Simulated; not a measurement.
# Cr2O2S4Nd2, PBE: a self-consistent calculation at fixed positions

Program: an electronic-structure code (development build), plane waves with its own PAW datasets. The cell matches entry 1530999 of the Crystallography Open Database, at 0.971 times its volume per atom.

## Input

Lengths are in Å, energies in eV and positions fractional. Keys for the starting density, mixing and convergence are left out.

```yaml
crystal:
  lattice:
    - [0.0, 0.0, 3.63373]
    - [0.027268, -7.811975, 0.0]
    - [5.65852, 0.0, 1.816865]
  atoms:
    - { symbol: Cr, position: [0.5, 0.5, 0.0] }
    - { symbol: Cr, position: [0.0, 0.0, 0.0] }
    - { symbol: O, position: [0.834, 0.939, 0.332] }
    - { symbol: O, position: [0.166, 0.061, 0.668] }
    - { symbol: S, position: [0.5444, 0.8014, 0.9112] }
    - { symbol: S, position: [0.4556, 0.1986, 0.0888] }
    - { symbol: Nd, position: [0.26579, 0.79306, 0.46842] }
    - { symbol: Nd, position: [0.73421, 0.20694, 0.53158] }
    - { symbol: S, position: [0.8634, 0.5303, 0.2732] }
    - { symbol: S, position: [0.1366, 0.4697, 0.7268] }
kpoints:
  mp_grid: { grid: [5, 3, 3], shift: [0.0, 0.0, 0.0] }
magnetization:
  spin_polarized: false
scf:
  occupations: { method: fermi_dirac }
  lower_state_search: "off"
hamiltonian:
  pseudopotentials: { kind: paw }
  xc: pbe
basis:
  ecutwfc: 420
```

## Result

- Free energy: -26169.3689 eV per cell, -2616.9369 eV per atom (its zero depends on the PAW datasets)
- Energy extrapolated to zero smearing: -26168.6752 eV per cell
- Valence electrons: 92
- k-points at the start of the run: 23
- Spin: not polarised

Electrons near each atom are the smooth valence density's integral over a sphere (radii in Å: Cr 1.40, O 0.95, S 1.32, Nd 1.40). The spheres may overlap, only waves up to 11 Å⁻¹ are summed, and the values aren't ionic charges.

| Atom | Electrons |
|---|---|
| Cr 1 | 13.51 |
| Cr 2 | 13.78 |
| O 3 | 5.73 |
| O 4 | 5.73 |
| S 5 | 5.42 |
| S 6 | 5.42 |
| Nd 7 | 11.60 |
| Nd 8 | 11.60 |
| S 9 | 5.42 |
| S 10 | 5.42 |

Long-wave Fourier components of the smooth valence density, as its integral over the cell times exp(-iG·r), in electrons:

| h k l | d, Å | Re | Im |
|---|---|---|---|
| 0 1 0 | 7.812 | 10.1 | 0.00 |
| 0 0 1 | 5.659 | 4.41 | 0.00 |
| 0 1 1 | 4.590 | -1.97 | 0.00 |
| 0 1 -1 | 4.575 | -10.9 | 0.00 |
| 0 2 0 | 3.906 | 15.1 | 0.00 |
| 1 0 0 | 3.460 | 1.38 | 0.00 |
| 1 0 1 | 3.460 | 1.38 | 0.00 |
| 0 2 1 | 3.220 | 26.3 | 0.00 |
| 0 2 -1 | 3.209 | 20.3 | 0.00 |
| 1 1 1 | 3.165 | 9.76 | 0.00 |
| 1 -1 0 | 3.165 | 9.76 | 0.00 |
| 1 1 0 | 3.162 | 25.8 | 0.00 |
| 1 -1 1 | 3.162 | 25.8 | 0.00 |
| 0 0 2 | 2.829 | 22.3 | 0.00 |

This state isn't known to be the ground state.
